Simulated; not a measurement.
# Ag2Sb2Li4, PBE: a self-consistent calculation at fixed positions

Program: an electronic-structure code (development build), plane waves with its own PAW datasets. The cell is strained, with displaced atoms. It was generated, and needn't be a real material.

## Input

Lengths are in Å, energies in eV and positions fractional. Keys for the starting density, mixing and convergence are left out.

```yaml
crystal:
  lattice:
    - [-3.367957, 6.805442, 3.375869]
    - [3.343014, -0.020004, 3.390933]
    - [3.351277, 3.408514, -0.028267]
  atoms:
    - { symbol: Ag, position: [0.34331, 0.157739, 0.805137] }
    - { symbol: Ag, position: [0.909104, 0.602006, 0.707046] }
    - { symbol: Sb, position: [0.036905, 0.039198, 0.967077] }
    - { symbol: Sb, position: [0.493498, 0.598069, 0.941204] }
    - { symbol: Li, position: [0.149108, 0.405904, 0.229624] }
    - { symbol: Li, position: [0.609449, 0.760919, 0.338639] }
    - { symbol: Li, position: [0.236431, 0.799818, 0.46066] }
    - { symbol: Li, position: [0.741605, 0.268045, 0.531656] }
kpoints:
  mp_grid: { grid: [3, 5, 5], shift: [0.0, 0.0, 0.5] }
magnetization:
  spin_polarized: false
scf:
  occupations: { method: fermi_dirac }
  lower_state_search: "off"
hamiltonian:
  pseudopotentials: { kind: paw }
  xc: pbe
basis:
  ecutwfc: 420
```

## Result

- Free energy: -28971.0367 eV per cell, -3621.3796 eV per atom (its zero depends on the PAW datasets)
- Energy extrapolated to zero smearing: -28971.0301 eV per cell
- Valence electrons: 80
- k-points at the start of the run: 38
- Spin: not polarised

Electrons near each atom are the smooth valence density's integral over a sphere (radii in Å: Ag 1.40, Sb 1.40, Li 1.40). The spheres may overlap, only waves up to 11 Å⁻¹ are summed, and the values aren't ionic charges.

| Atom | Electrons |
|---|---|
| Ag 1 | 18.25 |
| Ag 2 | 18.03 |
| Sb 3 | 13.28 |
| Sb 4 | 13.19 |
| Li 5 | 2.72 |
| Li 6 | 2.75 |
| Li 7 | 2.69 |
| Li 8 | 2.48 |

Long-wave Fourier components of the smooth valence density, as the integral over the cell of the density times exp(-iG·r), in electrons:

| h k l | d, Å | Re | Im |
|---|---|---|---|
| 1 0 0 | 7.817 | 4.35 | -9.38 |
| 1 0 1 | 4.118 | -1.94 | -7.65 |
| 0 1 0 | 4.103 | -3.40 | 1.01 |
| 0 1 1 | 4.044 | 10.2 | -8.05 |
| 0 0 1 | 3.932 | 16.8 | 30.3 |
| 1 -1 0 | 3.919 | 17.1 | -18.0 |
| 2 0 0 | 3.908 | 16.4 | 18.4 |
| 1 1 1 | 3.889 | 14.5 | -28.8 |
| 2 0 1 | 3.410 | -8.98 | 4.92 |
| 1 1 0 | 3.401 | -9.79 | -10.2 |
| 1 -1 -1 | 3.353 | -2.22 | 0.90 |
| 1 0 -1 | 3.114 | -6.89 | -11.2 |
| 2 -1 0 | 3.108 | -8.96 | -17.7 |
| 2 1 1 | 3.104 | 0.71 | -2.57 |

This state isn't known to be the ground state.
